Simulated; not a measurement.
# Zn4Pd2Pt8, PBE: a self-consistent calculation at fixed positions

Program: an electronic-structure code (development build), plane waves with its own PAW datasets. The cell is a known structure type with other elements put in, at an estimated volume. It was generated, and needn't be a real material.

## Input

Lengths are in Å, energies in eV and positions fractional. Keys for the starting density, mixing and convergence are left out.

```yaml
crystal:
  lattice:
    - [0.0, 4.832956, 4.832956]
    - [4.832956, 0.0, 4.832956]
    - [4.832956, 4.832956, 0.0]
  atoms:
    - { symbol: Zn, position: [0.5, 0.5, 0.5] }
    - { symbol: Zn, position: [0.0, 0.5, 0.5] }
    - { symbol: Zn, position: [0.5, 0.5, 0.0] }
    - { symbol: Zn, position: [0.5, 0.0, 0.5] }
    - { symbol: Pd, position: [0.875, 0.875, 0.875] }
    - { symbol: Pd, position: [0.125, 0.125, 0.125] }
    - { symbol: Pt, position: [0.25, 0.25, 0.25] }
    - { symbol: Pt, position: [0.25, 0.75, 0.75] }
    - { symbol: Pt, position: [0.25, 0.25, 0.75] }
    - { symbol: Pt, position: [0.75, 0.25, 0.75] }
    - { symbol: Pt, position: [0.75, 0.25, 0.25] }
    - { symbol: Pt, position: [0.75, 0.75, 0.75] }
    - { symbol: Pt, position: [0.25, 0.75, 0.25] }
    - { symbol: Pt, position: [0.75, 0.75, 0.25] }
kpoints:
  mp_grid: { grid: [3, 3, 3], shift: [0.0, 0.0, 0.0] }
magnetization:
  spin_polarized: false
scf:
  occupations: { method: fermi_dirac, width: 0.011 }
  lower_state_search: "off"
hamiltonian:
  pseudopotentials: { kind: paw }
  xc: pbe
basis:
  ecutwfc: 420
```

## Result

- Free energy: -127384.9942 eV per cell, -9098.9282 eV per atom (its zero depends on the PAW datasets)
- Energy extrapolated to zero smearing: -127384.9925 eV per cell
- Valence electrons: 228
- k-points at the start of the run: 4
- Spin: not polarised

Electrons near each atom are the smooth valence density's integral over a sphere (radii in Å: Zn 1.40, Pd 1.40, Pt 1.40). The spheres may overlap, only waves up to 11 Å⁻¹ are summed, and the values aren't ionic charges.

| Atom | Electrons |
|---|---|
| Zn 1 | 12.09 |
| Zn 2 | 12.09 |
| Zn 3 | 12.09 |
| Zn 4 | 12.09 |
| Pd 5 | 19.41 |
| Pd 6 | 19.41 |
| Pt 7 | 17.44 |
| Pt 8 | 17.44 |
| Pt 9 | 17.44 |
| Pt 10 | 17.44 |
| Pt 11 | 17.44 |
| Pt 12 | 17.44 |
| Pt 13 | 17.44 |
| Pt 14 | 17.44 |

Long-wave Fourier components of the smooth valence density, as its integral over the cell times exp(-iG·r), in electrons:

| h k l | d, Å | Re | Im |
|---|---|---|---|
| 0 0 1 | 5.581 | 0.83 | 0.00 |
| 0 1 0 | 5.581 | 0.83 | 0.00 |
| 1 0 0 | 5.581 | 0.83 | 0.00 |
| 1 1 1 | 5.581 | -0.83 | 0.00 |
| 0 1 -1 | 3.417 | 25.1 | 0.00 |
| 1 0 -1 | 3.417 | 25.1 | 0.00 |
| 1 1 2 | 3.417 | -25.1 | 0.00 |
| 1 -1 0 | 3.417 | 25.1 | 0.00 |
| 1 2 1 | 3.417 | -25.1 | 0.00 |
| 2 1 1 | 3.417 | -25.1 | 0.00 |
| 0 1 2 | 2.914 | -32.5 | 0.00 |
| 0 2 1 | 2.914 | -32.5 | 0.00 |
| 1 0 2 | 2.914 | -32.5 | 0.00 |
| 1 1 -1 | 2.914 | 32.5 | 0.00 |

This state isn't known to be the ground state.
